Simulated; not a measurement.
# Al2HgSe4, PBEsol: a self-consistent calculation at fixed positions

Program: an electronic-structure code (development build), plane waves with its own PAW datasets. The cell is strained, with displaced atoms. It was generated, and needn't be a real material.

## Input

Lengths are in Å, energies in eV and positions fractional. Keys for the starting density, mixing and convergence are left out.

```yaml
crystal:
  lattice:
    - [-0.029884, 5.521609, -0.091528]
    - [5.581235, -0.029884, 0.03687]
    - [2.740989, 2.83197, -5.322481]
  atoms:
    - { symbol: Al, position: [0.751305, 0.246034, 0.499723] }
    - { symbol: Hg, position: [0.018447, 0.981447, 0.987864] }
    - { symbol: Se, position: [0.400629, 0.431659, 0.708826] }
    - { symbol: Se, position: [0.60593, 0.133171, 0.263762] }
    - { symbol: Se, position: [0.869262, 0.878542, 0.713292] }
    - { symbol: Se, position: [0.146485, 0.630066, 0.251911] }
    - { symbol: Al, position: [0.496757, 0.499308, 0.004177] }
kpoints:
  mp_grid: { grid: [4, 4, 4], shift: [0.0, 0.5, 0.5] }
magnetization:
  spin_polarized: false
scf:
  occupations: { method: fermi_dirac }
  lower_state_search: "off"
hamiltonian:
  pseudopotentials: { kind: paw }
  xc: pbesol
basis:
  ecutwfc: 420
```

## Result

- Free energy: -36418.0260 eV per cell, -5202.5751 eV per atom (its zero depends on the PAW datasets)
- Energy extrapolated to zero smearing: -36418.0260 eV per cell
- Valence electrons: 90
- k-points at the start of the run: 32
- Spin: not polarised

Electrons near each atom are the smooth valence density's integral over a sphere (radii in Å: Al 1.40, Hg 1.40, Se 1.40). The spheres may overlap, only waves up to 11 Å⁻¹ are summed, and the values aren't ionic charges.

| Atom | Electrons |
|---|---|
| Al 1 | 2.46 |
| Hg 2 | 18.79 |
| Se 3 | 15.16 |
| Se 4 | 15.21 |
| Se 5 | 15.27 |
| Se 6 | 15.31 |
| Al 7 | 2.43 |

Long-wave Fourier components of the smooth valence density, as its integral over the cell times exp(-iG·r), in electrons:

| h k l | d, Å | Re | Im |
|---|---|---|---|
| 0 0 1 | 5.293 | 8.69 | 0.47 |
| 0 1 0 | 4.963 | 12.1 | 3.97 |
| 1 0 1 | 4.961 | 12.0 | -2.24 |
| 0 1 1 | 4.911 | 11.0 | 2.58 |
| 1 0 0 | 4.830 | 10.5 | -0.87 |
| 1 -1 0 | 3.945 | 14.4 | -1.06 |
| 1 1 1 | 3.904 | 15.3 | -1.18 |
| 1 -1 1 | 3.213 | 6.35 | 41.9 |
| 1 1 2 | 3.163 | 15.9 | -41.6 |
| 1 1 0 | 3.121 | 20.5 | 43.1 |
| 1 -1 -1 | 3.115 | 12.5 | -48.0 |
| 1 0 2 | 3.018 | 14.5 | 0.98 |
| 0 1 -1 | 3.000 | 15.2 | 2.61 |
| 0 1 2 | 2.965 | 15.6 | 2.69 |

This state isn't known to be the ground state.
